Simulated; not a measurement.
# HgAg2I4, Hartree-Fock: a self-consistent calculation at fixed positions

Program: an electronic-structure code (development build), plane waves with its own PAW datasets. The cell is strained, with displaced atoms. It was generated, and needn't be a real material.

## Input

Lengths are in Å, energies in eV and positions fractional. Keys for the starting density, mixing and convergence are left out.

```yaml
crystal:
  lattice:
    - [-0.134218, 6.480538, 0.152172]
    - [6.523428, -0.134218, 0.000166]
    - [3.194439, 3.021, -6.364379]
  atoms:
    - { symbol: Hg, position: [0.000275, 0.991576, 0.007329] }
    - { symbol: Ag, position: [0.503536, 0.513484, 0.975919] }
    - { symbol: I, position: [0.363438, 0.391991, 0.74387] }
    - { symbol: I, position: [0.599894, 0.124801, 0.283473] }
    - { symbol: I, position: [0.905237, 0.898708, 0.721154] }
    - { symbol: I, position: [0.128202, 0.636941, 0.256136] }
    - { symbol: Ag, position: [0.755245, 0.257089, 0.48007] }
kpoints:
  mp_grid: { grid: [2, 2, 2], shift: [0, 0, 0] }
magnetization:
  spin_polarized: false
scf:
  occupations: { method: cold, width: 0.0139 }
hamiltonian:
  pseudopotentials: { kind: paw }
  xc: hf
basis:
  ecutwfc: 420
```

## Result

The hybrid ran on the mesh above. Its free energy and density were then corrected to a 3×3×3 mesh, by adding the change that a PBE run showed between the two meshes.

- Free energy: -58554.0731 eV per cell, -8364.8676 eV per atom (its zero depends on the PAW datasets)
- Valence electrons: 126
- k-points at the start of the run: 8
- Spin: not polarised

Electrons near each atom are the smooth valence density's integral over a sphere (radii in Å: Hg 1.40, Ag 1.40, I 1.40). The spheres may overlap, only waves up to 11 Å⁻¹ are summed, and the values aren't ionic charges.

| Atom | Electrons |
|---|---|
| Hg 1 | 18.40 |
| Ag 2 | 17.98 |
| I 3 | 15.15 |
| I 4 | 15.19 |
| I 5 | 15.14 |
| I 6 | 15.14 |
| Ag 7 | 18.13 |

Long-wave Fourier components of the smooth valence density, as its integral over the cell times exp(-iG·r), in electrons:

| h k l | d, Å | Re | Im |
|---|---|---|---|
| 0 0 1 | 6.435 | 10.6 | -0.29 |
| 1 0 0 | 5.894 | 1.80 | 12.3 |
| 0 1 0 | 5.819 | 0.93 | -14.2 |
| 0 1 1 | 5.812 | -2.79 | 15.8 |
| 1 0 1 | 5.675 | 3.22 | -18.2 |
| 1 -1 0 | 4.691 | 15.8 | -1.09 |
| 1 1 1 | 4.501 | 15.7 | -0.38 |
| 1 -1 -1 | 3.852 | 48.5 | -50.5 |
| 1 1 0 | 3.748 | 46.9 | 45.0 |
| 1 -1 1 | 3.732 | 39.0 | 50.9 |
| 1 0 -1 | 3.656 | -2.59 | -16.0 |
| 1 1 2 | 3.631 | 38.0 | -41.5 |
| 0 1 -1 | 3.586 | -1.40 | 19.4 |
| 0 1 2 | 3.581 | 8.01 | -17.7 |

This state isn't known to be the ground state.
